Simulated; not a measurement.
# CoS4Pd2Sn, PBE: a self-consistent calculation at fixed positions

Program: an electronic-structure code (development build), plane waves with its own PAW datasets. The cell is a known structure type with other elements put in, then strained and with its atoms displaced. It was generated, and needn't be a real material.

## Input

Lengths are in Å, energies in eV and positions fractional. Keys for the starting density, mixing and convergence are left out.

```yaml
crystal:
  lattice:
    - [0.111983, 5.332566, -0.109575]
    - [5.320981, 0.111983, 0.08183]
    - [2.635583, 2.830603, -5.542147]
  atoms:
    - { symbol: Co, position: [0.995986, 0.995258, 0.001419] }
    - { symbol: S, position: [0.376843, 0.391723, 0.735235] }
    - { symbol: S, position: [0.613, 0.139946, 0.263358] }
    - { symbol: S, position: [0.876867, 0.881236, 0.743515] }
    - { symbol: S, position: [0.130369, 0.608626, 0.271038] }
    - { symbol: Pd, position: [0.733335, 0.25429, 0.503224] }
    - { symbol: Pd, position: [0.24998, 0.750925, 0.499362] }
    - { symbol: Sn, position: [0.517212, 0.497189, 0.997501] }
kpoints:
  mp_grid: { grid: [4, 4, 3], shift: [0.0, 0.0, 0.5] }
magnetization:
  spin_polarized: false
scf:
  occupations: { method: fermi_dirac }
  lower_state_search: "off"
hamiltonian:
  pseudopotentials: { kind: paw }
  xc: pbe
basis:
  ecutwfc: 420
```

## Result

- Free energy: -28704.0449 eV per cell, -3588.0056 eV per atom (its zero depends on the PAW datasets)
- Energy extrapolated to zero smearing: -28703.9001 eV per cell
- Valence electrons: 91
- k-points at the start of the run: 26
- Spin: not polarised

Electrons near each atom are the smooth valence density's integral over a sphere (radii in Å: Co 1.39, S 1.32, Pd 1.40, Sn 1.40). The spheres may overlap, only waves up to 11 Å⁻¹ are summed, and the values aren't ionic charges.

| Atom | Electrons |
|---|---|
| Co 1 | 16.34 |
| S 2 | 5.63 |
| S 3 | 5.63 |
| S 4 | 5.59 |
| S 5 | 5.58 |
| Pd 6 | 17.64 |
| Pd 7 | 17.64 |
| Sn 8 | 12.61 |

Long-wave Fourier components of the smooth valence density, as its integral over the cell times exp(-iG·r), in electrons:

| h k l | d, Å | Re | Im |
|---|---|---|---|
| 0 0 1 | 5.523 | -6.06 | 0.31 |
| 1 0 1 | 4.876 | 4.99 | 2.00 |
| 0 1 0 | 4.849 | 2.91 | -0.14 |
| 0 1 1 | 4.732 | 4.31 | 0.40 |
| 1 0 0 | 4.722 | 2.25 | 1.11 |
| 1 1 1 | 3.846 | -3.66 | -1.32 |
| 1 -1 0 | 3.684 | -3.42 | -2.76 |
| 1 1 2 | 3.166 | 44.7 | -10.8 |
| 1 1 0 | 3.146 | 45.6 | 12.0 |
| 1 -1 1 | 3.138 | 44.9 | 11.4 |
| 1 0 2 | 3.088 | 4.08 | 1.21 |
| 0 1 -1 | 3.072 | 5.23 | 0.22 |
| 1 -1 -1 | 2.996 | 44.3 | -9.52 |
| 0 1 2 | 2.983 | 3.83 | -0.03 |

This state isn't known to be the ground state.
